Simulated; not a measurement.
# Cu8Pt8, PBE: a self-consistent calculation at fixed positions

Program: an electronic-structure code (development build), plane waves with its own PAW datasets. The cell is a slab in vacuum. It was generated, and needn't be a real material.

## Input

Lengths are in Å, energies in eV and positions fractional. Keys for the starting density, mixing and convergence are left out.

```yaml
crystal:
  lattice:
    - [3.908006, 0.0, 0.0]
    - [0.064742, 3.819646, 0.0]
    - [0.0, 0.0, 37.997208]
  atoms:
    - { symbol: Cu, position: [0.005627, 0.01714, 0.025592] }
    - { symbol: Cu, position: [0.988245, 0.117354, 0.126591] }
    - { symbol: Cu, position: [0.916897, 0.151173, 0.221146] }
    - { symbol: Cu, position: [0.863544, 0.220168, 0.320816] }
    - { symbol: Cu, position: [0.800234, 0.294506, 0.417723] }
    - { symbol: Cu, position: [0.73163, 0.353594, 0.512905] }
    - { symbol: Cu, position: [0.705981, 0.469961, 0.616474] }
    - { symbol: Cu, position: [0.653442, 0.509953, 0.712804] }
    - { symbol: Pt, position: [0.447771, 0.515916, 0.071836] }
    - { symbol: Pt, position: [0.414249, 0.586366, 0.172654] }
    - { symbol: Pt, position: [0.354688, 0.689488, 0.269473] }
    - { symbol: Pt, position: [0.335733, 0.763999, 0.368094] }
    - { symbol: Pt, position: [0.266696, 0.817375, 0.468011] }
    - { symbol: Pt, position: [0.24207, 0.876794, 0.567182] }
    - { symbol: Pt, position: [0.179506, 0.917989, 0.66407] }
    - { symbol: Pt, position: [0.123561, 0.975635, 0.760533] }
kpoints:
  mp_grid: { grid: [5, 5, 1], shift: [0.0, 0.5, 0.0] }
magnetization:
  spin_polarized: false
scf:
  occupations: { method: cold, width: 0.1062 }
  lower_state_search: "off"
hamiltonian:
  pseudopotentials: { kind: paw }
  xc: pbe
basis:
  ecutwfc: 420
```

## Result

- Free energy: -153154.9957 eV per cell, -9572.1872 eV per atom (its zero depends on the PAW datasets)
- Energy extrapolated to zero smearing: -153155.0575 eV per cell
- Valence electrons: 296
- k-points at the start of the run: 13
- Spin: not polarised

Electrons near each atom are the smooth valence density's integral over a sphere (radii in Å: Cu 1.40, Pt 1.40). The spheres may overlap, only waves up to 11 Å⁻¹ are summed, and the values aren't ionic charges.

| Atom | Electrons |
|---|---|
| Cu 1 | 17.85 |
| Cu 2 | 17.82 |
| Cu 3 | 17.82 |
| Cu 4 | 17.81 |
| Cu 5 | 17.82 |
| Cu 6 | 17.81 |
| Cu 7 | 17.83 |
| Cu 8 | 17.82 |
| Pt 9 | 16.45 |
| Pt 10 | 16.46 |
| Pt 11 | 16.42 |
| Pt 12 | 16.43 |
| Pt 13 | 16.44 |
| Pt 14 | 16.42 |
| Pt 15 | 16.45 |
| Pt 16 | 16.46 |

Long-wave Fourier components of the smooth valence density, as its integral over the cell times exp(-iG·r), in electrons:

| h k l | d, Å | Re | Im |
|---|---|---|---|
| 0 0 1 | 37.997 | -58.4 | -46.7 |
| 0 0 2 | 18.999 | -14.2 | -57.2 |
| 0 0 3 | 12.666 | 16.8 | -33.4 |
| 0 0 4 | 9.499 | 12.8 | -1.55 |
| 0 0 5 | 7.599 | -4.28 | -3.07 |
| 0 0 6 | 6.333 | -4.87 | -14.3 |
| 0 0 7 | 5.428 | -1.20 | -25.1 |
| 0 0 8 | 4.750 | 13.1 | -8.45 |
| 0 0 9 | 4.222 | -3.28 | -5.22 |
| 1 0 0 | 3.907 | 21.6 | -0.05 |
| 1 0 1 | 3.887 | 13.6 | -23.0 |
| 1 0 -1 | 3.887 | 17.0 | -6.51 |
| 1 0 2 | 3.827 | -6.08 | 4.76 |
| 1 0 -2 | 3.827 | 1.86 | 3.07 |

This state isn't known to be the ground state.
